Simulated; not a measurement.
# HgBiDy2Ba, PBE: a self-consistent calculation at fixed positions

Program: an electronic-structure code (development build), plane waves with its own PAW datasets. The cell is a crystal's, with a point defect. It was generated, and needn't be a real material.

## Input

Lengths are in Å, energies in eV and positions fractional. Keys for the starting density, mixing and convergence are left out.

```yaml
crystal:
  lattice:
    - [2.648717, 4.506821, -0.114098]
    - [-2.434041, 4.382878, -0.093911]
    - [-0.034143, -0.203121, 8.664744]
  atoms:
    - { symbol: Hg, position: [0.355232, 0.346026, 0.27279] }
    - { symbol: Bi, position: [0.701246, 0.64241, 0.730325] }
    - { symbol: Dy, position: [0.342692, 0.310232, 0.625824] }
    - { symbol: Dy, position: [0.692781, 0.661305, 0.372188] }
    - { symbol: Ba, position: [0.957236, 0.038975, 0.007988] }
kpoints:
  mp_grid: { grid: [4, 4, 2], shift: [0.5, 0.0, 0.5] }
magnetization:
  spin_polarized: false
scf:
  occupations: { method: fermi_dirac }
  lower_state_search: "off"
hamiltonian:
  pseudopotentials: { kind: paw }
  xc: pbe
basis:
  ecutwfc: 420
```

## Result

- Free energy: -53365.6048 eV per cell, -10673.1210 eV per atom (its zero depends on the PAW datasets)
- Energy extrapolated to zero smearing: -53364.7790 eV per cell
- Valence electrons: 85
- k-points at the start of the run: 16
- Spin: not polarised

Electrons near each atom are the smooth valence density's integral over a sphere (radii in Å: Hg 1.40, Bi 1.40, Dy 1.40, Ba 1.40). The spheres may overlap, only waves up to 11 Å⁻¹ are summed, and the values aren't ionic charges.

| Atom | Electrons |
|---|---|
| Hg 1 | 18.67 |
| Bi 2 | 13.09 |
| Dy 3 | 17.91 |
| Dy 4 | 17.88 |
| Ba 5 | 7.32 |

Long-wave Fourier components of the smooth valence density, as its integral over the cell times exp(-iG·r), in electrons:

| h k l | d, Å | Re | Im |
|---|---|---|---|
| 0 0 1 | 8.658 | -21.9 | -5.53 |
| 1 0 0 | 4.502 | -21.8 | 1.07 |
| 1 1 0 | 4.437 | -23.7 | 6.57 |
| 0 0 2 | 4.329 | -20.8 | 1.24 |
| 0 1 0 | 4.319 | -24.2 | -7.13 |
| 1 0 -1 | 4.043 | 18.9 | -2.91 |
| 1 1 -1 | 4.026 | 13.3 | -0.26 |
| 1 0 1 | 3.948 | 13.4 | 4.72 |
| 0 1 -1 | 3.892 | 17.4 | -3.06 |
| 1 1 1 | 3.876 | 23.8 | -2.21 |
| 0 1 1 | 3.838 | 14.6 | 4.15 |
| 1 1 -2 | 3.173 | -3.71 | -3.99 |
| 1 0 -2 | 3.167 | 32.3 | 2.10 |
| 0 1 -2 | 3.084 | 34.1 | 5.95 |

This state isn't known to be the ground state.
